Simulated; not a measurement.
# Au2Si2Er, PBE: a self-consistent calculation at fixed positions

Program: an electronic-structure code (development build), plane waves with its own PAW datasets. The cell is a known structure type with other elements put in, at an estimated volume. It was generated, and needn't be a real material.

## Input

Lengths are in Å, energies in eV and positions fractional. Keys for the starting density, mixing and convergence are left out.

```yaml
crystal:
  lattice:
    - [0.0, 4.205765, 0.0]
    - [4.205765, 0.0, 0.0]
    - [2.102883, 2.102883, -4.996803]
  atoms:
    - { symbol: Au, position: [0.75, 0.25, 0.5] }
    - { symbol: Au, position: [0.25, 0.75, 0.5] }
    - { symbol: Si, position: [0.39, 0.39, 0.22] }
    - { symbol: Si, position: [0.61, 0.61, 0.78] }
    - { symbol: Er, position: [0.0, 0.0, 0.0] }
kpoints:
  mp_grid: { grid: [5, 5, 4], shift: [0.0, 0.0, 0.0] }
magnetization:
  spin_polarized: false
scf:
  occupations: { method: fermi_dirac }
  lower_state_search: "off"
hamiltonian:
  pseudopotentials: { kind: paw }
  xc: pbe
basis:
  ecutwfc: 420
```

## Result

- Free energy: -39658.9806 eV per cell, -7931.7961 eV per atom (its zero depends on the PAW datasets)
- Energy extrapolated to zero smearing: -39658.6946 eV per cell
- Valence electrons: 68
- k-points at the start of the run: 33
- Spin: not polarised

Electrons near each atom are the smooth valence density's integral over a sphere (radii in Å: Au 1.40, Si 1.40, Er 1.40). The spheres may overlap, only waves up to 11 Å⁻¹ are summed, and the values aren't ionic charges.

| Atom | Electrons |
|---|---|
| Au 1 | 18.10 |
| Au 2 | 18.10 |
| Si 3 | 3.77 |
| Si 4 | 3.77 |
| Er 5 | 20.00 |

Long-wave Fourier components of the smooth valence density, as the integral over the cell of the density times exp(-iG·r), in electrons:

| h k l | d, Å | Re | Im |
|---|---|---|---|
| 0 0 1 | 4.997 | -12.0 | 0.00 |
| 0 1 0 | 3.877 | 13.8 | 0.00 |
| 0 1 1 | 3.877 | 13.8 | 0.00 |
| 1 0 0 | 3.877 | 13.8 | 0.00 |
| 1 0 1 | 3.877 | 13.8 | 0.00 |
| 1 1 1 | 2.974 | -6.69 | 0.00 |
| 1 -1 0 | 2.974 | -6.69 | 0.00 |
| 0 1 2 | 2.611 | 13.7 | 0.00 |
| 0 1 -1 | 2.611 | 13.7 | 0.00 |
| 1 0 2 | 2.611 | 13.7 | 0.00 |
| 1 0 -1 | 2.611 | 13.7 | 0.00 |
| 1 1 2 | 2.556 | 33.1 | 0.00 |
| 1 1 0 | 2.556 | 33.1 | 0.00 |
| 1 -1 1 | 2.556 | 33.1 | 0.00 |

This state isn't known to be the ground state. Spin polarisation was switched off, and a magnetic state may lie much lower.
